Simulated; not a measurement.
# O6Ga4, a composed functional: a self-consistent calculation at fixed positions

Program: an electronic-structure code (development build), plane waves with its own PAW datasets. The cell is a known structure type with other elements put in, at an estimated volume. It was generated, and needn't be a real material.

## Input

Lengths are in Å, energies in eV and positions fractional. Keys for the starting density, mixing and convergence are left out.

```yaml
crystal:
  lattice:
    - [2.7812, 4.704466, 0.0]
    - [2.7812, -4.704466, 0.0]
    - [0.0, 0.0, -4.978788]
  atoms:
    - { symbol: O, position: [0.2475, 0.2475, 0.5] }
    - { symbol: O, position: [0.7525, 0.7525, 0.0] }
    - { symbol: O, position: [0.6609, 0.0787, 0.4198] }
    - { symbol: O, position: [0.3391, 0.9213, 0.9198] }
    - { symbol: O, position: [0.9213, 0.3391, 0.9198] }
    - { symbol: O, position: [0.0787, 0.6609, 0.4198] }
    - { symbol: Ga, position: [0.3252, 0.996, 0.5665] }
    - { symbol: Ga, position: [0.6748, 0.004, 0.0665] }
    - { symbol: Ga, position: [0.004, 0.6748, 0.0665] }
    - { symbol: Ga, position: [0.996, 0.3252, 0.5665] }
kpoints:
  mp_grid: { grid: [2, 2, 2], shift: [0, 0, 0] }
magnetization:
  spin_polarized: false
scf:
  occupations: { method: fermi_dirac, width: 0.0229 }
hamiltonian:
  pseudopotentials: { kind: paw }
  xc:
    exchange: pbe
    correlation: pbe
    exx: { coeff: 0.282, omega: 0.208 }
basis:
  ecutwfc: 420
```

## Result

The hybrid ran on the mesh above. Its free energy and density were then corrected to a 4×4×4 mesh, by adding the change that a PBE run showed between the two meshes.

- Free energy: -18539.9726 eV per cell, -1853.9973 eV per atom (its zero depends on the PAW datasets)
- Valence electrons: 88
- k-points at the start of the run: 6
- Spin: not polarised

Electrons near each atom are the smooth valence density's integral over a sphere (radii in Å: O 0.95, Ga 1.40). The spheres may overlap, only waves up to 11 Å⁻¹ are summed, and the values aren't ionic charges.

| Atom | Electrons |
|---|---|
| O 1 | 6.00 |
| O 2 | 6.00 |
| O 3 | 5.91 |
| O 4 | 5.91 |
| O 5 | 5.91 |
| O 6 | 5.91 |
| Ga 7 | 14.13 |
| Ga 8 | 14.13 |
| Ga 9 | 14.13 |
| Ga 10 | 14.13 |

Long-wave Fourier components of the smooth valence density, as its integral over the cell times exp(-iG·r), in electrons:

| h k l | d, Å | Re | Im |
|---|---|---|---|
| 0 1 0 | 4.788 | 15.6 | 0.00 |
| 1 0 0 | 4.788 | 15.6 | 0.00 |
| 1 -1 0 | 4.705 | -28.2 | 0.00 |
| 0 1 1 | 3.451 | 8.49 | 21.8 |
| 0 1 -1 | 3.451 | -8.49 | 21.8 |
| 1 0 1 | 3.451 | 8.49 | 21.8 |
| 1 0 -1 | 3.451 | -8.49 | 21.8 |
| 1 1 0 | 2.781 | -24.8 | 0.00 |
| 1 -2 0 | 2.732 | -26.3 | 0.00 |
| 2 -1 0 | 2.732 | -26.3 | 0.00 |
| 0 0 2 | 2.489 | 38.4 | -10.6 |
| 1 1 1 | 2.428 | 19.3 | 13.2 |
| 1 1 -1 | 2.428 | -19.3 | 13.2 |
| 1 -2 1 | 2.395 | 14.7 | 10.0 |

This state isn't known to be the ground state.
